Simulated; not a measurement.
# Cs2LiAlF6, r2SCAN: a self-consistent calculation at fixed positions

Program: an electronic-structure code (development build), plane waves with its own PAW datasets. The cell is a known structure type with other elements put in, then strained and with its atoms displaced. It was generated, and needn't be a real material.

## Input

Lengths are in Å, energies in eV and positions fractional. Keys for the starting density, mixing and convergence are left out.

```yaml
crystal:
  lattice:
    - [-0.011722, 4.005939, 4.020041]
    - [4.128857, -0.05253, 4.060848]
    - [4.135559, 4.053449, -0.059232]
  atoms:
    - { symbol: Cs, position: [0.254338, 0.228712, 0.253247] }
    - { symbol: Cs, position: [0.771171, 0.683722, 0.786737] }
    - { symbol: Li, position: [0.504809, 0.484898, 0.49641] }
    - { symbol: Al, position: [0.938408, 0.042176, 0.045299] }
    - { symbol: F, position: [0.785675, 0.230882, 0.186173] }
    - { symbol: F, position: [0.250284, 0.688768, 0.244181] }
    - { symbol: F, position: [0.238644, 0.779119, 0.751334] }
    - { symbol: F, position: [0.787985, 0.24245, 0.726655] }
    - { symbol: F, position: [0.166971, 0.261496, 0.783843] }
    - { symbol: F, position: [0.757241, 0.753775, 0.242413] }
kpoints:
  mp_grid: { grid: [4, 4, 4], shift: [0.5, 0.0, 0.5] }
magnetization:
  spin_polarized: false
scf:
  occupations: { method: fermi_dirac, width: 0.0506 }
  lower_state_search: "off"
hamiltonian:
  pseudopotentials: { kind: paw }
  xc: r2scan
basis:
  ecutwfc: 500
```

## Result

- Free energy: -16986.4693 eV per cell, -1698.6469 eV per atom (its zero depends on the PAW datasets)
- Energy extrapolated to zero smearing: -16986.4693 eV per cell
- Valence electrons: 66
- k-points at the start of the run: 32
- Spin: not polarised

Electrons near each atom are the smooth valence density's integral over a sphere (radii in Å: Cs 1.40, Li 1.40, Al 1.40, F 0.96). The spheres may overlap, only waves up to 11 Å⁻¹ are summed, and the values aren't ionic charges.

| Atom | Electrons |
|---|---|
| Cs 1 | 6.79 |
| Cs 2 | 6.85 |
| Li 3 | 2.78 |
| Al 4 | 5.57 |
| F 5 | 6.99 |
| F 6 | 6.74 |
| F 7 | 6.73 |
| F 8 | 6.77 |
| F 9 | 6.82 |
| F 10 | 6.76 |

Long-wave Fourier components of the smooth valence density, as its integral over the cell times exp(-iG·r), in electrons:

| h k l | d, Å | Re | Im |
|---|---|---|---|
| 0 0 1 | 4.764 | 3.71 | -0.05 |
| 0 1 0 | 4.754 | -3.01 | -1.27 |
| 1 0 0 | 4.689 | 6.39 | 0.86 |
| 1 1 1 | 4.672 | 6.02 | 0.69 |
| 0 1 1 | 4.138 | 5.71 | -1.52 |
| 1 1 0 | 4.069 | 6.02 | -4.11 |
| 1 0 1 | 4.055 | 5.70 | 5.77 |
| 0 1 -1 | 2.908 | -3.64 | -1.99 |
| 1 0 -1 | 2.908 | -1.20 | -2.25 |
| 1 -1 0 | 2.898 | -3.62 | 5.15 |
| 1 2 1 | 2.895 | -4.55 | 4.66 |
| 1 1 2 | 2.894 | -1.46 | -5.77 |
| 2 1 1 | 2.838 | -1.24 | -3.76 |
| 0 1 2 | 2.495 | -3.67 | -2.58 |

This state isn't known to be the ground state.
